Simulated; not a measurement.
# Si2O6, PBE: a self-consistent calculation at fixed positions

Program: an electronic-structure code (development build), plane waves with its own PAW datasets. The system is an isolated atom, molecule or cluster in a periodic box.

## Input

Lengths are in Å, energies in eV and positions fractional. Keys for the starting density, mixing and convergence are left out.

```yaml
crystal:
  lattice:
    - [14.801605, 0.0, 0.0]
    - [0.0, 14.801605, 0.0]
    - [0.0, 0.0, 14.801605]
  atoms:
    - { symbol: Si, position: [0.5, 0.5, 0.5] }
    - { symbol: O, position: [0.552059217, 0.5, 0.591650508] }
    - { symbol: O, position: [0.399038328, 0.5, 0.526786023] }
    - { symbol: O, position: [0.519370638, 0.412599793, 0.442852511] }
    - { symbol: Si, position: [0.298076655, 0.5, 0.553572046] }
    - { symbol: O, position: [0.519370638, 0.587400207, 0.442852511] }
    - { symbol: O, position: [0.278706017, 0.587400207, 0.610719535] }
    - { symbol: O, position: [0.246017438, 0.5, 0.461921538] }
kpoints:
  mp_grid: { grid: [1, 1, 1], shift: [0.0, 0.0, 0.0] }
magnetization:
  spin_polarized: false
scf:
  occupations: { method: fermi_dirac }
  lower_state_search: "off"
hamiltonian:
  pseudopotentials: { kind: paw }
  xc: pbe
basis:
  ecutwfc: 420
```

## Result

- Free energy: -4665.8749 eV per cell, -583.2344 eV per atom (its zero depends on the PAW datasets)
- Energy extrapolated to zero smearing: -4665.6502 eV per cell
- Valence electrons: 44
- k-points at the start of the run: 1
- Spin: not polarised

Electrons near each atom are the smooth valence density's integral over a sphere (radii in Å: Si 1.40, O 0.95). The spheres may overlap, only waves up to 11 Å⁻¹ are summed, and the values aren't ionic charges.

| Atom | Electrons |
|---|---|
| Si 1 | 8.47 |
| O 2 | 5.55 |
| O 3 | 6.01 |
| O 4 | 5.54 |
| Si 5 | 6.90 |
| O 6 | 5.54 |
| O 7 | 5.57 |
| O 8 | 5.58 |

Long-wave Fourier components of the smooth valence density, as its integral over the cell times exp(-iG·r), in electrons:

| h k l | d, Å | Re | Im |
|---|---|---|---|
| 0 0 1 | 14.802 | -39.5 | 3.52 |
| 0 1 0 | 14.802 | -40.4 | 3.28 |
| 1 0 0 | 14.802 | -27.9 | -15.3 |
| 0 1 1 | 10.466 | 34.2 | -5.98 |
| 0 1 -1 | 10.466 | 38.4 | 1.03 |
| 1 0 1 | 10.466 | 28.6 | 12.9 |
| 1 0 -1 | 10.466 | 22.0 | 14.4 |
| 1 1 0 | 10.466 | 28.6 | 13.8 |
| 1 -1 0 | 10.466 | 22.2 | 14.9 |
| 1 1 1 | 8.546 | -27.7 | -9.20 |
| 1 1 -1 | 8.546 | -23.2 | -15.7 |
| 1 -1 1 | 8.546 | -23.6 | -14.1 |
| 1 -1 -1 | 8.546 | -17.6 | -12.5 |
| 0 0 2 | 7.401 | 27.8 | -4.22 |

This state isn't known to be the ground state.
